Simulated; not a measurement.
# PdSm, PBE: a self-consistent calculation at fixed positions

Program: an electronic-structure code (development build), plane waves with its own PAW datasets. The cell is a known structure type with other elements put in, at an estimated volume. It was generated, and needn't be a real material.

## Input

Lengths are in Å, energies in eV and positions fractional. Keys for the starting density, mixing and convergence are left out.

```yaml
crystal:
  lattice:
    - [3.579253, 0.0, 0.0]
    - [0.0, 3.579253, 0.0]
    - [0.0, 0.0, 3.579253]
  atoms:
    - { symbol: Pd, position: [0.0, 0.0, 0.0] }
    - { symbol: Sm, position: [0.5, 0.5, 0.5] }
kpoints:
  mp_grid: { grid: [5, 5, 5], shift: [0.5, 0.5, 0.5] }
magnetization:
  spin_polarized: false
scf:
  occupations: { method: fermi_dirac, width: 0.0799 }
  lower_state_search: "off"
hamiltonian:
  pseudopotentials: { kind: paw }
  xc: pbe
basis:
  ecutwfc: 420
```

## Result

- Free energy: -15214.2433 eV per cell, -7607.1216 eV per atom (its zero depends on the PAW datasets)
- Energy extrapolated to zero smearing: -15213.9491 eV per cell
- Valence electrons: 34
- k-points at the start of the run: 10
- Spin: not polarised

Electrons near each atom are the smooth valence density's integral over a sphere (radii in Å: Pd 1.40, Sm 1.40). The spheres may overlap, only waves up to 11 Å⁻¹ are summed, and the values aren't ionic charges.

| Atom | Electrons |
|---|---|
| Pd 1 | 17.24 |
| Sm 2 | 13.70 |

Long-wave Fourier components of the smooth valence density, as the integral over the cell of the density times exp(-iG·r), in electrons:

| h k l | d, Å | Re | Im |
|---|---|---|---|
| 0 0 1 | 3.579 | 3.13 | 0.00 |
| 0 1 0 | 3.579 | 3.13 | 0.00 |
| 1 0 0 | 3.579 | 3.13 | 0.00 |
| 0 1 1 | 2.531 | 17.1 | 0.00 |
| 0 1 -1 | 2.531 | 17.1 | 0.00 |
| 1 0 1 | 2.531 | 17.1 | 0.00 |
| 1 0 -1 | 2.531 | 17.1 | 0.00 |
| 1 1 0 | 2.531 | 17.1 | 0.00 |
| 1 -1 0 | 2.531 | 17.1 | 0.00 |
| 1 1 1 | 2.067 | 2.23 | 0.00 |
| 1 1 -1 | 2.067 | 2.23 | 0.00 |
| 1 -1 1 | 2.067 | 2.23 | 0.00 |
| 1 -1 -1 | 2.067 | 2.23 | 0.00 |
| 0 0 2 | 1.790 | 10.2 | 0.00 |

This state isn't known to be the ground state. Spin polarisation was switched off, and a magnetic state may lie much lower.
